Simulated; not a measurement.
# Co6Mo2, PBE: a self-consistent calculation at fixed positions

Program: an electronic-structure code (development build), plane waves with its own PAW datasets. The cell is a known structure type with other elements put in, at an estimated volume. It was generated, and needn't be a real material.

## Input

Lengths are in Å, energies in eV and positions fractional. Keys for the starting density, mixing and convergence are left out.

```yaml
crystal:
  lattice:
    - [2.560921, 4.435646, 0.0]
    - [-2.560921, 4.435646, 0.0]
    - [0.0, 0.0, 4.121483]
  atoms:
    - { symbol: Co, position: [0.833, 0.833, 0.25] }
    - { symbol: Co, position: [0.167, 0.666, 0.75] }
    - { symbol: Co, position: [0.334, 0.833, 0.25] }
    - { symbol: Co, position: [0.167, 0.167, 0.75] }
    - { symbol: Co, position: [0.833, 0.334, 0.25] }
    - { symbol: Co, position: [0.666, 0.167, 0.75] }
    - { symbol: Mo, position: [0.3333, 0.3334, 0.25] }
    - { symbol: Mo, position: [0.6666, 0.6667, 0.75] }
kpoints:
  mp_grid: { grid: [4, 4, 5], shift: [0.0, 0.0, 0.5] }
magnetization:
  spin_polarized: false
scf:
  occupations: { method: fermi_dirac }
  lower_state_search: "off"
hamiltonian:
  pseudopotentials: { kind: paw }
  xc: pbe
basis:
  ecutwfc: 420
```

## Result

- Free energy: -40669.4320 eV per cell, -5083.6790 eV per atom (its zero depends on the PAW datasets)
- Energy extrapolated to zero smearing: -40669.2838 eV per cell
- Valence electrons: 130
- k-points at the start of the run: 21
- Spin: not polarised

Electrons near each atom are the smooth valence density's integral over a sphere (radii in Å: Co 1.39, Mo 1.40). The spheres may overlap, only waves up to 11 Å⁻¹ are summed, and the values aren't ionic charges.

| Atom | Electrons |
|---|---|
| Co 1 | 17.17 |
| Co 2 | 17.17 |
| Co 3 | 17.17 |
| Co 4 | 17.17 |
| Co 5 | 17.17 |
| Co 6 | 17.17 |
| Mo 7 | 12.99 |
| Mo 8 | 12.99 |

Long-wave Fourier components of the smooth valence density, as its integral over the cell times exp(-iG·r), in electrons:

| h k l | d, Å | Re | Im |
|---|---|---|---|
| 1 1 0 | 4.436 | 4.01 | 0.00 |
| 0 1 0 | 4.436 | 4.01 | 0.00 |
| 1 0 0 | 4.436 | 4.01 | 0.00 |
| 1 1 1 | 3.019 | -8.64 | 0.00 |
| 1 1 -1 | 3.019 | 8.64 | 0.00 |
| 0 1 1 | 3.019 | 8.65 | 0.00 |
| 0 1 -1 | 3.019 | -8.65 | 0.00 |
| 1 0 1 | 3.019 | 8.65 | 0.00 |
| 1 0 -1 | 3.019 | -8.65 | 0.00 |
| 1 2 0 | 2.561 | -10.2 | 0.00 |
| 2 1 0 | 2.561 | -10.2 | 0.00 |
| 1 -1 0 | 2.561 | -10.2 | 0.01 |
| 2 2 0 | 2.218 | -36.3 | 0.00 |
| 0 2 0 | 2.218 | -36.3 | 0.00 |

This state isn't known to be the ground state.
